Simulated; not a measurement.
# O3IrC, r2SCAN with spin-orbit coupling: a self-consistent calculation at fixed positions

Program: an electronic-structure code (development build), plane waves with its own PAW datasets. The cell is a known structure type with other elements put in, at an estimated volume. It was generated, and needn't be a real material.

## Input

Lengths are in Å, energies in eV and positions fractional. Keys for the starting density, mixing and convergence are left out.

```yaml
crystal:
  lattice:
    - [3.327457, 0.0, 0.0]
    - [0.0, 3.327457, 0.0]
    - [0.0, 0.0, 3.327457]
  atoms:
    - { symbol: O, position: [0.5, 0.5, 0.0] }
    - { symbol: O, position: [0.0, 0.5, 0.5] }
    - { symbol: O, position: [0.5, 0.0, 0.5] }
    - { symbol: Ir, position: [0.5, 0.5, 0.5], spin: 1, spin_axis: [0.79119, -0.21969, 0.57075] }
    - { symbol: C, position: [0.0, 0.0, 0.0] }
kpoints:
  mp_grid: { grid: [5, 5, 5], shift: [0.5, 0.5, 0.5] }
magnetization:
  noncollinear: true
  spin_orbit: true
scf:
  occupations: { method: gaussian, width: 0.0735 }
hamiltonian:
  pseudopotentials: { kind: paw_fr }
  xc: r2scan
basis:
  ecutwfc: 500
```

## Result

- Free energy: -13859.9107 eV per cell, -2771.9821 eV per atom (its zero depends on the PAW datasets)
- Energy extrapolated to zero smearing: -13859.9097 eV per cell
- Valence electrons: 39
- k-points at the start of the run: 63
- Spin: spinor wavefunctions
- Total spin moment of the cell: about (1.2, -0.3, 0.9) μB

Electrons near each atom are the smooth valence density's integral over a sphere (radii in Å: O 0.95, Ir 1.40, C 1.06). The spheres may overlap, only waves up to 11 Å⁻¹ are summed, and the values aren't ionic charges. The spin moments are the program's own, under a smooth weight round each atom that overlaps its neighbours', so an atom can show some of a neighbour's spin and they needn't add up to the total.

| Atom | Electrons | Spin moment (x, y, z), μB |
|---|---|---|
| O 1 | 6.37 | 0.09, -0.02, 0.06 |
| O 2 | 6.37 | 0.09, -0.02, 0.06 |
| O 3 | 6.37 | 0.09, -0.02, 0.06 |
| Ir 4 | 21.06 | 0.09, -0.03, 0.07 |
| C 5 | 3.18 | 0.93, -0.26, 0.67 |

Long-wave Fourier components of the smooth valence density, as its integral over the cell times exp(-iG·r), in electrons:

| h k l | d, Å | Re | Im |
|---|---|---|---|
| 0 0 1 | 3.328 | -12.8 | 0.00 |
| 0 1 0 | 3.328 | -12.8 | 0.00 |
| 1 0 0 | 3.328 | -12.8 | 0.00 |
| 0 1 1 | 2.353 | 5.22 | 0.00 |
| 0 1 -1 | 2.353 | 5.22 | 0.00 |
| 1 0 1 | 2.353 | 5.22 | 0.00 |
| 1 0 -1 | 2.353 | 5.22 | 0.00 |
| 1 1 0 | 2.353 | 5.22 | 0.00 |
| 1 -1 0 | 2.353 | 5.22 | 0.00 |
| 1 1 1 | 1.921 | 4.46 | 0.00 |
| 1 1 -1 | 1.921 | 4.46 | 0.00 |
| 1 -1 1 | 1.921 | 4.46 | 0.00 |
| 1 -1 -1 | 1.921 | 4.46 | 0.00 |
| 0 0 2 | 1.664 | 11.6 | 0.00 |

This state isn't known to be the ground state.
